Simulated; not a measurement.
# Ce3Pd3Mg3, PBE: a self-consistent calculation at fixed positions

Program: an electronic-structure code (development build), plane waves with its own PAW datasets. The cell is strained, with displaced atoms. It was generated, and needn't be a real material.

## Input

Lengths are in Å, energies in eV and positions fractional. Keys for the starting density, mixing and convergence are left out.

```yaml
crystal:
  lattice:
    - [3.818444, 6.698629, 0.050492]
    - [-3.8716, 6.729318, -0.00799]
    - [0.031277, 0.013124, 4.076471]
  atoms:
    - { symbol: Ce, position: [0.573856, 0.435392, 0.500002] }
    - { symbol: Ce, position: [0.412886, 0.975432, 0.437762] }
    - { symbol: Ce, position: [0.010299, 0.576949, 0.454013] }
    - { symbol: Pd, position: [0.025797, 0.982371, 0.457398] }
    - { symbol: Mg, position: [0.22889, 0.737607, 0.972728] }
    - { symbol: Mg, position: [0.758393, 0.011514, 0.01447] }
    - { symbol: Mg, position: [0.006135, 0.221244, 0.017989] }
    - { symbol: Pd, position: [0.336286, 0.291548, 0.991294] }
    - { symbol: Pd, position: [0.645643, 0.68519, 0.981823] }
kpoints:
  mp_grid: { grid: [3, 3, 5], shift: [0.5, 0.5, 0.0] }
magnetization:
  spin_polarized: false
scf:
  occupations: { method: fermi_dirac }
  lower_state_search: "off"
hamiltonian:
  pseudopotentials: { kind: paw }
  xc: pbe
basis:
  ecutwfc: 420
```

## Result

- Free energy: -46421.3321 eV per cell, -5157.9258 eV per atom (its zero depends on the PAW datasets)
- Energy extrapolated to zero smearing: -46420.9436 eV per cell
- Valence electrons: 120
- k-points at the start of the run: 23
- Spin: not polarised

Electrons near each atom are the smooth valence density's integral over a sphere (radii in Å: Ce 1.40, Pd 1.40, Mg 1.40). The spheres may overlap, only waves up to 11 Å⁻¹ are summed, and the values aren't ionic charges.

| Atom | Electrons |
|---|---|
| Ce 1 | 9.29 |
| Ce 2 | 9.39 |
| Ce 3 | 9.30 |
| Pd 4 | 17.36 |
| Mg 5 | 9.11 |
| Mg 6 | 8.99 |
| Mg 7 | 9.07 |
| Pd 8 | 17.29 |
| Pd 9 | 17.33 |

Long-wave Fourier components of the smooth valence density, as its integral over the cell times exp(-iG·r), in electrons:

| h k l | d, Å | Re | Im |
|---|---|---|---|
| 1 1 0 | 6.714 | 2.41 | -3.22 |
| 0 1 0 | 6.696 | 7.76 | 2.67 |
| 1 0 0 | 6.650 | 1.30 | -5.34 |
| 0 0 1 | 4.076 | 18.7 | -6.27 |
| 1 2 0 | 3.882 | 24.3 | 6.27 |
| 2 1 0 | 3.855 | 27.3 | 1.37 |
| 1 -1 0 | 3.845 | 25.7 | 1.05 |
| 1 0 1 | 3.501 | -14.3 | -3.64 |
| 0 1 -1 | 3.497 | -6.40 | 2.19 |
| 1 1 1 | 3.494 | -15.9 | 0.65 |
| 1 1 -1 | 3.474 | -15.1 | 1.75 |
| 0 1 1 | 3.466 | -9.16 | -9.50 |
| 1 0 -1 | 3.450 | -13.4 | 6.66 |
| 2 2 0 | 3.357 | 6.68 | -0.49 |

This state isn't known to be the ground state.
